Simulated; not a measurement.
# Ag4O4, RPBE: a self-consistent calculation at fixed positions

Program: an electronic-structure code (development build), plane waves with its own PAW datasets. The cell is a known structure type with other elements put in, at an estimated volume, with no exact symmetry. It was generated, and needn't be a real material.

## Input

Lengths are in Å, energies in eV and positions fractional. Keys for the starting density, mixing and convergence are left out.

```yaml
crystal:
  lattice:
    - [5.72489118, -0.16941251, -0.07315355]
    - [-0.10068584, 3.47536859, 0.05838699]
    - [-1.68200074, 0.13581405, 5.38840359]
  atoms:
    - { symbol: Ag, position: [0.026056, 0.987339, 0.042119] }
    - { symbol: Ag, position: [0.015055, 0.489879, 0.509717] }
    - { symbol: Ag, position: [0.53027, 0.028409, 0.517536] }
    - { symbol: Ag, position: [0.491695, 0.472692, 0.041675] }
    - { symbol: O, position: [0.283537, 0.364637, 0.216993] }
    - { symbol: O, position: [0.673234, 0.848762, 0.236722] }
    - { symbol: O, position: [0.703561, 0.6812, 0.752366] }
    - { symbol: O, position: [0.286083, 0.187201, 0.755282] }
kpoints:
  mp_grid: { grid: [4, 5, 4], shift: [0.0, 0.0, 0.5] }
magnetization:
  spin_polarized: false
scf:
  occupations: { method: fermi_dirac }
  lower_state_search: "off"
hamiltonian:
  pseudopotentials: { kind: paw }
  xc: rpbe
basis:
  ecutwfc: 420
```

## Result

- Free energy: -32658.6587 eV per cell, -4082.3323 eV per atom (its zero depends on the PAW datasets)
- Energy extrapolated to zero smearing: -32658.6268 eV per cell
- Valence electrons: 100
- k-points at the start of the run: 40
- Spin: not polarised

Electrons near each atom are the smooth valence density's integral over a sphere (radii in Å: Ag 1.40, O 0.95). The spheres may overlap, only waves up to 11 Å⁻¹ are summed, and the values aren't ionic charges.

| Atom | Electrons |
|---|---|
| Ag 1 | 18.10 |
| Ag 2 | 17.98 |
| Ag 3 | 18.38 |
| Ag 4 | 19.08 |
| O 5 | 5.75 |
| O 6 | 5.66 |
| O 7 | 5.60 |
| O 8 | 5.60 |

Long-wave Fourier components of the smooth valence density, as its integral over the cell times exp(-iG·r), in electrons:

| h k l | d, Å | Re | Im |
|---|---|---|---|
| 1 0 0 | 5.439 | -6.32 | -2.60 |
| 0 0 1 | 5.364 | 0.80 | -5.54 |
| 1 0 -1 | 4.593 | 0.45 | -5.52 |
| 0 1 0 | 3.470 | -0.51 | -4.30 |
| 1 0 1 | 3.339 | -2.03 | -4.69 |
| 1 -1 0 | 2.988 | 13.3 | 0.53 |
| 0 1 1 | 2.957 | 0.72 | 2.04 |
| 0 1 -1 | 2.872 | -0.08 | 0.85 |
| 1 1 0 | 2.866 | -13.7 | 6.86 |
| 1 -1 -1 | 2.861 | 40.4 | 0.50 |
| 2 0 -1 | 2.799 | -0.14 | 9.46 |
| 1 0 -2 | 2.768 | 6.97 | -2.61 |
| 2 0 0 | 2.719 | 31.6 | -11.2 |
| 1 1 -1 | 2.684 | 36.0 | 6.15 |

This state isn't known to be the ground state.
